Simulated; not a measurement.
# O2Nd2F2, r2SCAN: a self-consistent calculation at fixed positions

Program: an electronic-structure code (development build), plane waves with its own PAW datasets. The cell matches entry 1531113 of the Crystallography Open Database, at 1.028 times its volume per atom.

## Input

Lengths are in Å, energies in eV and positions fractional. Keys for the starting density, mixing and convergence are left out.

```yaml
crystal:
  lattice:
    - [1.993564, 3.452945, 0.0]
    - [-1.993564, 3.452945, 0.0]
    - [0.0, -2.301964, 6.604002]
  atoms:
    - { symbol: O, position: [0.1218, 0.1218, 0.3654] }
    - { symbol: O, position: [0.8782, 0.8782, 0.6346] }
    - { symbol: Nd, position: [0.2424, 0.2424, 0.7272] }
    - { symbol: Nd, position: [0.7576, 0.7576, 0.2728] }
    - { symbol: F, position: [0.3701, 0.3701, 0.1103] }
    - { symbol: F, position: [0.6299, 0.6299, 0.8897] }
kpoints:
  mp_grid: { grid: [5, 5, 3], shift: [0.0, 0.0, 0.0] }
magnetization:
  spin_polarized: false
scf:
  occupations: { method: cold, width: 0.0641 }
hamiltonian:
  pseudopotentials: { kind: paw }
  xc: r2scan
basis:
  ecutwfc: 500
```

## Result

- Free energy: -17454.0422 eV per cell, -2909.0070 eV per atom (its zero depends on the PAW datasets)
- Energy extrapolated to zero smearing: -17454.0345 eV per cell
- Valence electrons: 54
- k-points at the start of the run: 24
- Spin: not polarised

Electrons near each atom are the smooth valence density's integral over a sphere (radii in Å: O 0.95, Nd 1.40, F 0.96). The spheres may overlap, only waves up to 11 Å⁻¹ are summed, and the values aren't ionic charges.

| Atom | Electrons |
|---|---|
| O 1 | 5.71 |
| O 2 | 5.71 |
| Nd 3 | 11.46 |
| Nd 4 | 11.46 |
| F 5 | 6.75 |
| F 6 | 6.75 |

Long-wave Fourier components of the smooth valence density, as its integral over the cell times exp(-iG·r), in electrons:

| h k l | d, Å | Re | Im |
|---|---|---|---|
| 0 0 1 | 6.604 | -0.67 | 0.00 |
| 1 0 0 | 3.402 | -0.15 | 0.00 |
| 0 1 0 | 3.402 | -0.15 | 0.00 |
| 1 1 -1 | 3.402 | -0.15 | 0.00 |
| 0 0 2 | 3.302 | -13.1 | 0.00 |
| 1 0 -1 | 3.260 | -14.7 | 0.00 |
| 0 1 -1 | 3.260 | -14.7 | 0.00 |
| 1 1 0 | 3.260 | -14.7 | 0.00 |
| 1 0 1 | 2.833 | -7.52 | 0.00 |
| 0 1 1 | 2.833 | -7.52 | 0.00 |
| 1 1 -2 | 2.833 | -7.52 | 0.00 |
| 1 0 -2 | 2.603 | 2.17 | 0.00 |
| 0 1 -2 | 2.603 | 2.17 | 0.00 |
| 1 1 1 | 2.603 | 2.17 | 0.00 |

A later search on this cell and these settings reached a state 1.5 meV per atom lower, so the state above isn't the ground state.
